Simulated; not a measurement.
# S4GeBrCu2, revPBE: a self-consistent calculation at fixed positions

Program: an electronic-structure code (development build), plane waves with its own PAW datasets. The cell is a known structure type with other elements put in, at an estimated volume. It was generated, and needn't be a real material.

## Input

Lengths are in Å, energies in eV and positions fractional. Keys for the starting density, mixing and convergence are left out.

```yaml
crystal:
  lattice:
    - [0.0, 5.561505, 0.0]
    - [5.561505, 0.0, 0.0]
    - [2.780752, 2.780752, -5.342432]
  atoms:
    - { symbol: S, position: [0.4, 0.4, 0.7358] }
    - { symbol: S, position: [0.6, 0.1358, 0.2642] }
    - { symbol: S, position: [0.8642, 0.8642, 0.7358] }
    - { symbol: S, position: [0.1358, 0.6, 0.2642] }
    - { symbol: Ge, position: [0.5, 0.5, 0.0] }
    - { symbol: Br, position: [0.0, 0.0, 0.0] }
    - { symbol: Cu, position: [0.75, 0.25, 0.5] }
    - { symbol: Cu, position: [0.25, 0.75, 0.5] }
kpoints:
  mp_grid: { grid: [4, 4, 4], shift: [0.0, 0.0, 0.5] }
magnetization:
  spin_polarized: false
scf:
  occupations: { method: fermi_dirac, width: 0.0172 }
  lower_state_search: "off"
hamiltonian:
  pseudopotentials: { kind: paw }
  xc: revpbe
basis:
  ecutwfc: 420
```

## Result

- Free energy: -23961.5392 eV per cell, -2995.1924 eV per atom (its zero depends on the PAW datasets)
- Energy extrapolated to zero smearing: -23961.5386 eV per cell
- Valence electrons: 83
- k-points at the start of the run: 11
- Spin: not polarised

Electrons near each atom are the smooth valence density's integral over a sphere (radii in Å: S 1.32, Ge 1.40, Br 1.40, Cu 1.40). The spheres may overlap, only waves up to 11 Å⁻¹ are summed, and the values aren't ionic charges.

| Atom | Electrons |
|---|---|
| S 1 | 5.35 |
| S 2 | 5.35 |
| S 3 | 5.35 |
| S 4 | 5.35 |
| Ge 5 | 13.10 |
| Br 6 | 6.09 |
| Cu 7 | 18.60 |
| Cu 8 | 18.60 |

Long-wave Fourier components of the smooth valence density, as its integral over the cell times exp(-iG·r), in electrons:

| h k l | d, Å | Re | Im |
|---|---|---|---|
| 0 0 1 | 5.342 | -18.9 | 0.00 |
| 0 1 0 | 4.933 | -8.18 | 0.00 |
| 0 1 1 | 4.933 | -8.18 | 0.00 |
| 1 0 0 | 4.933 | -8.18 | 0.00 |
| 1 0 1 | 4.933 | -8.18 | 0.00 |
| 1 -1 0 | 3.933 | -17.0 | 0.00 |
| 1 1 1 | 3.933 | -17.0 | 0.00 |
| 1 -1 1 | 3.167 | 42.7 | 11.1 |
| 1 -1 -1 | 3.167 | 42.7 | -11.1 |
| 1 1 0 | 3.167 | 42.7 | 11.1 |
| 1 1 2 | 3.167 | 42.7 | -11.1 |
| 0 1 2 | 2.999 | -5.79 | 0.00 |
| 0 1 -1 | 2.999 | -5.79 | 0.00 |
| 1 0 2 | 2.999 | -5.79 | 0.00 |

This state isn't known to be the ground state.
